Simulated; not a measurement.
# HfS, r2SCAN: a self-consistent calculation at fixed positions

Program: an electronic-structure code (development build), plane waves with its own PAW datasets. The cell is a known structure type with other elements put in, then strained and with its atoms displaced. It was generated, and needn't be a real material.

## Input

Lengths are in Å, energies in eV and positions fractional. Keys for the starting density, mixing and convergence are left out.

```yaml
crystal:
  lattice:
    - [0.033652, 2.568087, 2.619079]
    - [2.557085, 0.031188, 2.621543]
    - [2.549292, 2.562758, 0.038981]
  atoms:
    - { symbol: Hf, position: [0.500418, 0.525014, 0.486402] }
    - { symbol: S, position: [0.979518, 0.005122, 0.000243] }
kpoints:
  mp_grid: { grid: [6, 6, 6], shift: [0.5, 0.0, 0.5] }
magnetization:
  spin_polarized: false
scf:
  occupations: { method: fermi_dirac }
  lower_state_search: "off"
hamiltonian:
  pseudopotentials: { kind: paw }
  xc: r2scan
basis:
  ecutwfc: 500
```

## Result

- Free energy: -16641.3494 eV per cell, -8320.6747 eV per atom (its zero depends on the PAW datasets)
- Energy extrapolated to zero smearing: -16641.3278 eV per cell
- Valence electrons: 32
- k-points at the start of the run: 108
- Spin: not polarised

Electrons near each atom are the smooth valence density's integral over a sphere (radii in Å: Hf 1.40, S 1.32). The spheres may overlap, only waves up to 11 Å⁻¹ are summed, and the values aren't ionic charges.

| Atom | Electrons |
|---|---|
| Hf 1 | 24.18 |
| S 2 | 5.82 |

Long-wave Fourier components of the smooth valence density, as the integral over the cell of the density times exp(-iG·r), in electrons:

| h k l | d, Å | Re | Im |
|---|---|---|---|
| 1 1 1 | 2.998 | -14.7 | 1.58 |
| 0 1 0 | 2.950 | -14.4 | 2.63 |
| 1 0 0 | 2.946 | -14.7 | 0.40 |
| 0 0 1 | 2.939 | -14.5 | -1.48 |
| 1 1 0 | 2.600 | 17.4 | -2.32 |
| 1 0 1 | 2.550 | 17.2 | 1.51 |
| 0 1 1 | 2.536 | 17.2 | -1.16 |
| 2 1 1 | 1.833 | 11.3 | -0.71 |
| 1 2 1 | 1.830 | 11.0 | -2.44 |
| 0 1 -1 | 1.808 | 10.8 | -2.56 |
| 1 1 2 | 1.807 | 11.1 | 0.17 |
| 1 0 -1 | 1.801 | 11.0 | -0.86 |
| 1 -1 0 | 1.789 | 10.8 | 1.68 |
| 2 2 1 | 1.576 | -8.33 | 1.98 |

This state isn't known to be the ground state.
